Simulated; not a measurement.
# K2Ge2Al2, PBE: a self-consistent calculation at fixed positions

Program: an electronic-structure code (development build), plane waves with its own PAW datasets. The cell is a known structure type with other elements put in, at an estimated volume. It was generated, and needn't be a real material.

## Input

Lengths are in Å, energies in eV and positions fractional. Keys for the starting density, mixing and convergence are left out.

```yaml
crystal:
  lattice:
    - [4.510308, 0.0, 0.0]
    - [0.0, 4.510308, 0.0]
    - [0.0, 0.0, 8.044682]
  atoms:
    - { symbol: K, position: [0.25, 0.25, 0.618] }
    - { symbol: K, position: [0.75, 0.75, 0.382] }
    - { symbol: Ge, position: [0.25, 0.25, 0.217] }
    - { symbol: Ge, position: [0.75, 0.75, 0.783] }
    - { symbol: Al, position: [0.75, 0.25, 0.0] }
    - { symbol: Al, position: [0.25, 0.75, 0.0] }
kpoints:
  mp_grid: { grid: [4, 4, 3], shift: [0.5, 0.5, 0.0] }
magnetization:
  spin_polarized: false
scf:
  occupations: { method: fermi_dirac }
  lower_state_search: "off"
hamiltonian:
  pseudopotentials: { kind: paw }
  xc: pbe
basis:
  ecutwfc: 420
```

## Result

- Free energy: -12741.2086 eV per cell, -2123.5348 eV per atom (its zero depends on the PAW datasets)
- Energy extrapolated to zero smearing: -12741.2040 eV per cell
- Valence electrons: 52
- k-points at the start of the run: 6
- Spin: not polarised

Electrons near each atom are the smooth valence density's integral over a sphere (radii in Å: K 1.40, Ge 1.40, Al 1.40). The spheres may overlap, only waves up to 11 Å⁻¹ are summed, and the values aren't ionic charges.

| Atom | Electrons |
|---|---|
| K 1 | 7.87 |
| K 2 | 7.87 |
| Ge 3 | 12.80 |
| Ge 4 | 12.80 |
| Al 5 | 1.76 |
| Al 6 | 1.76 |

Long-wave Fourier components of the smooth valence density, as its integral over the cell times exp(-iG·r), in electrons:

| h k l | d, Å | Re | Im |
|---|---|---|---|
| 0 0 1 | 8.045 | -1.61 | 0.00 |
| 0 0 2 | 4.022 | -17.4 | 0.00 |
| 0 1 1 | 3.934 | -13.5 | 0.00 |
| 0 1 -1 | 3.934 | 13.5 | 0.00 |
| 1 0 1 | 3.934 | -13.5 | 0.00 |
| 1 0 -1 | 3.934 | 13.5 | 0.00 |
| 1 1 0 | 3.189 | -29.5 | 0.00 |
| 1 -1 0 | 3.189 | 29.5 | 0.00 |
| 0 1 2 | 3.002 | -17.8 | 0.00 |
| 0 1 -2 | 3.002 | 17.8 | 0.00 |
| 1 0 2 | 3.002 | -17.8 | 0.00 |
| 1 0 -2 | 3.002 | 17.8 | 0.00 |
| 1 1 1 | 2.965 | 4.34 | 0.00 |
| 1 1 -1 | 2.965 | 4.34 | 0.00 |

This state isn't known to be the ground state.
